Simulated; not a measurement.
# Sr2CuO2Cl2, PBE: a self-consistent calculation at fixed positions

Program: an electronic-structure code (development build), plane waves with its own PAW datasets. The cell is a known structure type with other elements put in, at an estimated volume. It was generated, and needn't be a real material.

## Input

Lengths are in Å, energies in eV and positions fractional. Keys for the starting density, mixing and convergence are left out.

```yaml
crystal:
  lattice:
    - [0.0, 3.97267, 0.0]
    - [3.97267, 0.0, 0.0]
    - [1.986335, 1.986335, -8.528648]
  atoms:
    - { symbol: Sr, position: [0.395, 0.395, 0.21] }
    - { symbol: Sr, position: [0.605, 0.605, 0.79] }
    - { symbol: Cu, position: [0.0, 0.0, 0.0] }
    - { symbol: O, position: [0.5, 0.0, 0.0] }
    - { symbol: O, position: [0.0, 0.5, 0.0] }
    - { symbol: Cl, position: [0.147, 0.147, 0.706] }
    - { symbol: Cl, position: [0.853, 0.853, 0.294] }
kpoints:
  mp_grid: { grid: [5, 5, 2], shift: [0.0, 0.0, 0.0] }
magnetization:
  spin_polarized: false
scf:
  occupations: { method: methfessel_paxton, width: 0.1023 }
  lower_state_search: "off"
hamiltonian:
  pseudopotentials: { kind: paw }
  xc: pbe
basis:
  ecutwfc: 420
```

## Result

- Free energy: -17016.0158 eV per cell, -2430.8594 eV per atom (its zero depends on the PAW datasets)
- Energy extrapolated to zero smearing: -17016.0157 eV per cell
- Valence electrons: 65
- k-points at the start of the run: 18
- Spin: not polarised

Electrons near each atom are the smooth valence density's integral over a sphere (radii in Å: Sr 1.40, Cu 1.40, O 0.95, Cl 1.28). The spheres may overlap, only waves up to 11 Å⁻¹ are summed, and the values aren't ionic charges.

| Atom | Electrons |
|---|---|
| Sr 1 | 8.08 |
| Sr 2 | 8.08 |
| Cu 3 | 19.06 |
| O 4 | 5.64 |
| O 5 | 5.64 |
| Cl 6 | 6.32 |
| Cl 7 | 6.32 |

Long-wave Fourier components of the smooth valence density, as its integral over the cell times exp(-iG·r), in electrons:

| h k l | d, Å | Re | Im |
|---|---|---|---|
| 0 0 1 | 8.529 | 31.0 | 0.00 |
| 0 0 2 | 4.264 | 7.20 | 0.00 |
| 0 1 0 | 3.869 | 12.1 | 0.00 |
| 0 1 1 | 3.869 | 12.1 | 0.00 |
| 1 0 0 | 3.869 | 12.1 | 0.00 |
| 1 0 1 | 3.869 | 12.1 | 0.00 |
| 0 1 2 | 3.256 | 11.6 | 0.00 |
| 0 1 -1 | 3.256 | 11.6 | 0.00 |
| 1 0 2 | 3.256 | 11.6 | 0.00 |
| 1 0 -1 | 3.256 | 11.6 | 0.00 |
| 0 0 3 | 2.843 | 21.6 | 0.00 |
| 1 1 1 | 2.809 | 20.4 | 0.00 |
| 1 -1 0 | 2.809 | 20.4 | 0.00 |
| 1 1 0 | 2.668 | 5.76 | 0.00 |

This state isn't known to be the ground state.
